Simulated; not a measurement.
# ThSe, r2SCAN: a self-consistent calculation at fixed positions

Program: an electronic-structure code (development build), plane waves with its own PAW datasets. The cell is strained, with displaced atoms. It was generated, and needn't be a real material.

## Input

Lengths are in Å, energies in eV and positions fractional. Keys for the starting density, mixing and convergence are left out.

```yaml
crystal:
  lattice:
    - [-0.052816, 3.025081, 2.972136]
    - [2.736061, 0.009793, 2.909528]
    - [2.821844, 3.048254, -0.075989]
  atoms:
    - { symbol: Th, position: [0.51404, 0.54154, 0.466488] }
    - { symbol: Se, position: [0.99679, 0.007032, 0.019014] }
kpoints:
  mp_grid: { grid: [5, 5, 5], shift: [0.0, 0.5, 0.0] }
magnetization:
  spin_polarized: false
scf:
  occupations: { method: fermi_dirac }
  lower_state_search: "off"
hamiltonian:
  pseudopotentials: { kind: paw }
  xc: r2scan
basis:
  ecutwfc: 500
```

## Result

- Free energy: -18725.8040 eV per cell, -9362.9020 eV per atom (its zero depends on the PAW datasets)
- Energy extrapolated to zero smearing: -18725.7782 eV per cell
- Valence electrons: 28
- k-points at the start of the run: 63
- Spin: not polarised

Electrons near each atom are the smooth valence density's integral over a sphere (radii in Å: Th 1.40, Se 1.40). The spheres may overlap, only waves up to 11 Å⁻¹ are summed, and the values aren't ionic charges.

| Atom | Electrons |
|---|---|
| Th 1 | 8.63 |
| Se 2 | 15.44 |

Long-wave Fourier components of the smooth valence density, as the integral over the cell of the density times exp(-iG·r), in electrons:

| h k l | d, Å | Re | Im |
|---|---|---|---|
| 0 0 1 | 3.461 | 6.96 | -2.49 |
| 1 0 0 | 3.425 | 6.97 | 0.68 |
| 1 1 1 | 3.339 | 6.93 | -1.03 |
| 0 1 0 | 3.323 | 7.17 | 0.69 |
| 1 0 1 | 3.032 | 14.8 | -0.60 |
| 1 1 0 | 2.976 | 14.3 | -1.55 |
| 0 1 1 | 2.803 | 13.4 | -1.84 |
| 0 1 -1 | 2.128 | 9.56 | 0.00 |
| 2 1 1 | 2.119 | 9.57 | -1.33 |
| 1 0 -1 | 2.091 | 9.28 | 0.77 |
| 1 1 2 | 2.070 | 9.01 | -2.02 |
| 1 -1 0 | 2.047 | 9.11 | 0.72 |
| 1 2 1 | 1.993 | 8.56 | -1.84 |
| 1 0 2 | 1.828 | 6.32 | -1.74 |

This state isn't known to be the ground state.
